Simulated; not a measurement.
# Be2Li2P2, PBEsol: a self-consistent calculation at fixed positions

Program: an electronic-structure code (development build), plane waves with its own PAW datasets. The cell is strained, with displaced atoms. It was generated, and needn't be a real material. It carries a charge of -1 e.

## Input

Lengths are in Å, energies in eV and positions fractional. Keys for the starting density, mixing and convergence are left out.

```yaml
crystal:
  lattice:
    - [3.696096, -0.042882, -0.105532]
    - [-0.042882, 3.61449, 0.082672]
    - [-0.175993, 0.13787, 6.129823]
  atoms:
    - { symbol: Be, position: [0.991342, 0.026966, 0.005415], spin: 0.1667 }
    - { symbol: Be, position: [0.482586, 0.423415, 0.027775], spin: 0.1667 }
    - { symbol: Li, position: [0.495422, 0.969254, 0.67174], spin: 0.1667 }
    - { symbol: Li, position: [0.059165, 0.521763, 0.373034], spin: 0.1667 }
    - { symbol: P, position: [0.515105, 0.999433, 0.248313], spin: 0.1667 }
    - { symbol: P, position: [0.055257, 0.506426, 0.76552], spin: 0.1667 }
kpoints:
  mp_grid: { grid: [5, 5, 3], shift: [0.0, 0.5, 0.5] }
magnetization:
  spin_polarized: true
scf:
  occupations: { method: fermi_dirac, width: 0.0903 }
hamiltonian:
  pseudopotentials: { kind: paw }
  xc: pbesol
basis:
  ecutwfc: 420
total_charge: -1.0
```

## Result

- Free energy: -2062.5193 eV per cell, -343.7532 eV per atom (its zero depends on the PAW datasets)
- Energy extrapolated to zero smearing: -2062.4995 eV per cell
- Valence electrons: 21
- k-points at the start of the run: 38
- Spin: collinear, with every site's spin moment under 0.01 μB

Electrons near each atom are the smooth valence density's integral over a sphere (radii in Å: Be 1.31, Li 1.40, P 1.39). The spheres may overlap, only waves up to 11 Å⁻¹ are summed, and the values aren't ionic charges.

| Atom | Electrons |
|---|---|
| Be 1 | 2.05 |
| Be 2 | 2.27 |
| Li 3 | 2.99 |
| Li 4 | 2.98 |
| P 5 | 4.78 |
| P 6 | 4.74 |

Long-wave Fourier components of the smooth valence density, as the integral over the cell of the density times exp(-iG·r), in electrons:

| h k l | d, Å | Re | Im |
|---|---|---|---|
| 0 0 1 | 6.118 | 0.38 | 0.12 |
| 1 0 0 | 3.691 | -0.29 | -1.57 |
| 0 1 0 | 3.611 | 0.03 | 0.21 |
| 1 0 -1 | 3.242 | -0.64 | -0.79 |
| 0 1 1 | 3.172 | 0.05 | -1.80 |
| 1 0 1 | 3.084 | 0.21 | 1.35 |
| 0 0 2 | 3.059 | -3.72 | 0.36 |
| 0 1 -1 | 3.051 | 0.61 | 0.01 |
| 1 -1 0 | 2.609 | -5.18 | 1.14 |
| 1 1 0 | 2.554 | -4.80 | 1.21 |
| 1 -1 -1 | 2.465 | 2.52 | -0.14 |
| 1 0 -2 | 2.423 | 0.34 | -2.94 |
| 0 1 2 | 2.387 | -0.88 | -3.49 |
| 1 1 -1 | 2.363 | 1.28 | 0.11 |

This state isn't known to be the ground state.
